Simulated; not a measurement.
# Sc2Ce2Si2, PBE: a self-consistent calculation at fixed positions

Program: an electronic-structure code (development build), plane waves with its own PAW datasets. The cell is strained, with displaced atoms. It was generated, and needn't be a real material.

## Input

Lengths are in Å, energies in eV and positions fractional. Keys for the starting density, mixing and convergence are left out.

```yaml
crystal:
  lattice:
    - [-0.032666, 4.37255, -0.034408]
    - [4.337868, -0.032666, 0.012015]
    - [2.13053, 2.23315, -7.759039]
  atoms:
    - { symbol: Sc, position: [0.493082, 0.997583, 0.018322] }
    - { symbol: Sc, position: [0.989848, 0.490888, 0.01079] }
    - { symbol: Ce, position: [0.349024, 0.319817, 0.35644], spin: 1.0 }
    - { symbol: Ce, position: [0.637739, 0.66482, 0.661981], spin: -1.0 }
    - { symbol: Si, position: [0.116545, 0.112676, 0.743361] }
    - { symbol: Si, position: [0.869885, 0.889164, 0.236113] }
kpoints:
  mp_grid: { grid: [4, 4, 3], shift: [0.0, 0.5, 0.0] }
magnetization:
  spin_polarized: true
scf:
  occupations: { method: fermi_dirac, width: 0.0616 }
hamiltonian:
  pseudopotentials: { kind: paw }
  xc: pbe
basis:
  ecutwfc: 420
```

## Result

- Free energy: -18697.4311 eV per cell, -3116.2385 eV per atom (its zero depends on the PAW datasets)
- Energy extrapolated to zero smearing: -18697.3223 eV per cell
- Valence electrons: 54
- k-points at the start of the run: 24
- Spin: collinear
- Total spin moment of the cell: about -3.4 μB

Electrons near each atom are the smooth valence density's integral over a sphere (radii in Å: Sc 1.40, Ce 1.40, Si 1.40). The spheres may overlap, only waves up to 11 Å⁻¹ are summed, and the values aren't ionic charges. The spin moments are the program's own, from other spheres that don't overlap.

| Atom | Electrons | Spin moment, μB |
|---|---|---|
| Sc 1 | 9.59 | -0.22 |
| Sc 2 | 9.59 | -0.21 |
| Ce 3 | 9.33 | -0.97 |
| Ce 4 | 9.30 | -0.93 |
| Si 5 | 3.27 | 0.03 |
| Si 6 | 3.37 | 0.03 |

Long-wave Fourier components of the smooth valence density, as its integral over the cell times exp(-iG·r), in electrons:

| h k l | d, Å | Re | Im |
|---|---|---|---|
| 0 0 1 | 7.747 | 8.27 | -1.13 |
| 1 0 1 | 4.225 | -1.00 | 0.99 |
| 1 0 0 | 4.190 | -5.66 | -0.06 |
| 0 1 0 | 4.183 | -3.27 | -0.69 |
| 0 1 1 | 4.171 | -3.63 | -0.47 |
| 0 0 2 | 3.873 | 6.61 | -2.85 |
| 1 0 2 | 3.363 | 8.35 | -0.35 |
| 0 1 -1 | 3.330 | 8.68 | 1.32 |
| 0 1 2 | 3.313 | 8.19 | -1.92 |
| 1 0 -1 | 3.311 | 8.52 | 0.93 |
| 1 -1 0 | 3.102 | -1.02 | -0.17 |
| 1 1 1 | 3.056 | -1.22 | 0.55 |
| 1 -1 1 | 2.895 | -18.0 | 1.29 |
| 1 -1 -1 | 2.865 | -15.6 | -1.47 |

This state isn't known to be the ground state. An open f shell has many self-consistent states, and a run often ends in a higher one.
